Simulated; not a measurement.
# Co4Rh4As4, PBE: a self-consistent calculation at fixed positions

Program: an electronic-structure code (development build), plane waves with its own PAW datasets. The cell is strained, with displaced atoms. It was generated, and needn't be a real material.

## Input

Lengths are in Å, energies in eV and positions fractional. Keys for the starting density, mixing and convergence are left out.

```yaml
crystal:
  lattice:
    - [5.805166, 0.063941, 0.113643]
    - [0.040474, 3.917008, -0.078066]
    - [0.134977, -0.146483, 6.924616]
  atoms:
    - { symbol: Co, position: [0.879827, 0.286742, 0.062473] }
    - { symbol: Co, position: [0.637511, 0.7218, 0.559953] }
    - { symbol: Co, position: [0.373527, 0.247837, 0.438335] }
    - { symbol: Co, position: [0.130474, 0.752705, 0.953196] }
    - { symbol: Rh, position: [0.95456, 0.230649, 0.685164] }
    - { symbol: Rh, position: [0.553916, 0.763098, 0.180591] }
    - { symbol: Rh, position: [0.472098, 0.275857, 0.827295] }
    - { symbol: Rh, position: [0.025289, 0.729434, 0.330124] }
    - { symbol: As, position: [0.263406, 0.233543, 0.120179] }
    - { symbol: As, position: [0.261571, 0.725642, 0.588551] }
    - { symbol: As, position: [0.756188, 0.242775, 0.391299] }
    - { symbol: As, position: [0.740964, 0.74914, 0.883463] }
kpoints:
  mp_grid: { grid: [3, 5, 3], shift: [0.0, 0.5, 0.5] }
magnetization:
  spin_polarized: false
scf:
  occupations: { method: fermi_dirac }
  lower_state_search: "off"
hamiltonian:
  pseudopotentials: { kind: paw }
  xc: pbe
basis:
  ecutwfc: 420
```

## Result

- Free energy: -65542.9679 eV per cell, -5461.9140 eV per atom (its zero depends on the PAW datasets)
- Energy extrapolated to zero smearing: -65542.7998 eV per cell
- Valence electrons: 196
- k-points at the start of the run: 23
- Spin: not polarised

Electrons near each atom are the smooth valence density's integral over a sphere (radii in Å: Co 1.39, Rh 1.40, As 1.40). The spheres may overlap, only waves up to 11 Å⁻¹ are summed, and the values aren't ionic charges.

| Atom | Electrons |
|---|---|
| Co 1 | 17.14 |
| Co 2 | 17.33 |
| Co 3 | 17.35 |
| Co 4 | 16.98 |
| Rh 5 | 16.33 |
| Rh 6 | 16.45 |
| Rh 7 | 16.40 |
| Rh 8 | 16.51 |
| As 9 | 14.65 |
| As 10 | 14.75 |
| As 11 | 14.77 |
| As 12 | 14.71 |

Long-wave Fourier components of the smooth valence density, as its integral over the cell times exp(-iG·r), in electrons:

| h k l | d, Å | Re | Im |
|---|---|---|---|
| 0 0 1 | 6.916 | -1.52 | -2.96 |
| 1 0 0 | 5.801 | -1.09 | 4.26 |
| 1 0 1 | 4.534 | 11.0 | -1.60 |
| 1 0 -1 | 4.360 | 16.3 | 1.07 |
| 0 1 0 | 3.914 | -6.56 | 0.20 |
| 0 1 -1 | 3.469 | 4.76 | 0.56 |
| 0 0 2 | 3.458 | 20.3 | 1.10 |
| 0 1 1 | 3.347 | -3.12 | -2.63 |
| 1 1 0 | 3.279 | -1.49 | -1.68 |
| 1 -1 0 | 3.211 | 1.90 | -2.17 |
| 1 0 2 | 3.024 | -5.89 | -5.87 |
| 1 1 -1 | 2.977 | -4.26 | -10.1 |
| 1 -1 1 | 2.977 | -4.38 | 2.19 |
| 1 1 1 | 2.949 | -3.68 | 4.61 |

This state isn't known to be the ground state.
